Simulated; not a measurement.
# Cs2PdC2, r2SCAN: a self-consistent calculation at fixed positions

Program: an electronic-structure code (development build), plane waves with its own PAW datasets. The cell matches entry 1526416 of the Crystallography Open Database, at 1.019 times its volume per atom.

## Input

Lengths are in Å, energies in eV and positions fractional. Keys for the starting density, mixing and convergence are left out.

```yaml
crystal:
  lattice:
    - [5.65872668, 0.0, 0.0]
    - [-2.82936334, 4.9006006, 0.0]
    - [0.0, 0.0, 5.33069039]
  atoms:
    - { symbol: Cs, position: [0.3333, 0.6667, 0.2736] }
    - { symbol: Cs, position: [0.6667, 0.3333, 0.7264] }
    - { symbol: Pd, position: [0.0, 0.0, 0.0] }
    - { symbol: C, position: [0.0, 0.0, 0.3811] }
    - { symbol: C, position: [0.0, 0.0, 0.6189] }
kpoints:
  mp_grid: { grid: [4, 4, 4], shift: [0.0, 0.0, 0.0] }
magnetization:
  spin_polarized: false
scf:
  occupations: { method: cold, width: 0.0592 }
  lower_state_search: "off"
hamiltonian:
  pseudopotentials: { kind: paw }
  xc: r2scan
basis:
  ecutwfc: 500
```

## Result

- Free energy: -18861.1896 eV per cell, -3772.2379 eV per atom (its zero depends on the PAW datasets)
- Energy extrapolated to zero smearing: -18861.1896 eV per cell
- Valence electrons: 44
- k-points at the start of the run: 24
- Spin: not polarised

Electrons near each atom are the smooth valence density's integral over a sphere (radii in Å: Cs 1.40, Pd 1.40, C 1.06). The spheres may overlap, only waves up to 11 Å⁻¹ are summed, and the values aren't ionic charges.

| Atom | Electrons |
|---|---|
| Cs 1 | 6.69 |
| Cs 2 | 6.69 |
| Pd 3 | 17.53 |
| C 4 | 4.25 |
| C 5 | 4.25 |

Long-wave Fourier components of the smooth valence density, as its integral over the cell times exp(-iG·r), in electrons:

| h k l | d, Å | Re | Im |
|---|---|---|---|
| 0 0 1 | 5.331 | 8.78 | 0.00 |
| 1 -1 0 | 4.901 | 16.4 | 0.00 |
| 1 0 0 | 4.901 | 16.4 | 0.00 |
| 0 1 0 | 4.901 | 16.4 | 0.00 |
| 1 -1 1 | 3.608 | 16.8 | 0.00 |
| 1 -1 -1 | 3.608 | 2.71 | 0.00 |
| 1 0 1 | 3.608 | 2.71 | 0.00 |
| 1 0 -1 | 3.608 | 16.8 | 0.00 |
| 0 1 1 | 3.608 | 16.8 | 0.00 |
| 0 1 -1 | 3.608 | 2.71 | 0.00 |
| 1 -2 0 | 2.829 | 20.6 | 0.00 |
| 2 -1 0 | 2.829 | 20.6 | 0.00 |
| 1 1 0 | 2.829 | 20.6 | 0.00 |
| 0 0 2 | 2.665 | 6.65 | 0.00 |

This state isn't known to be the ground state.
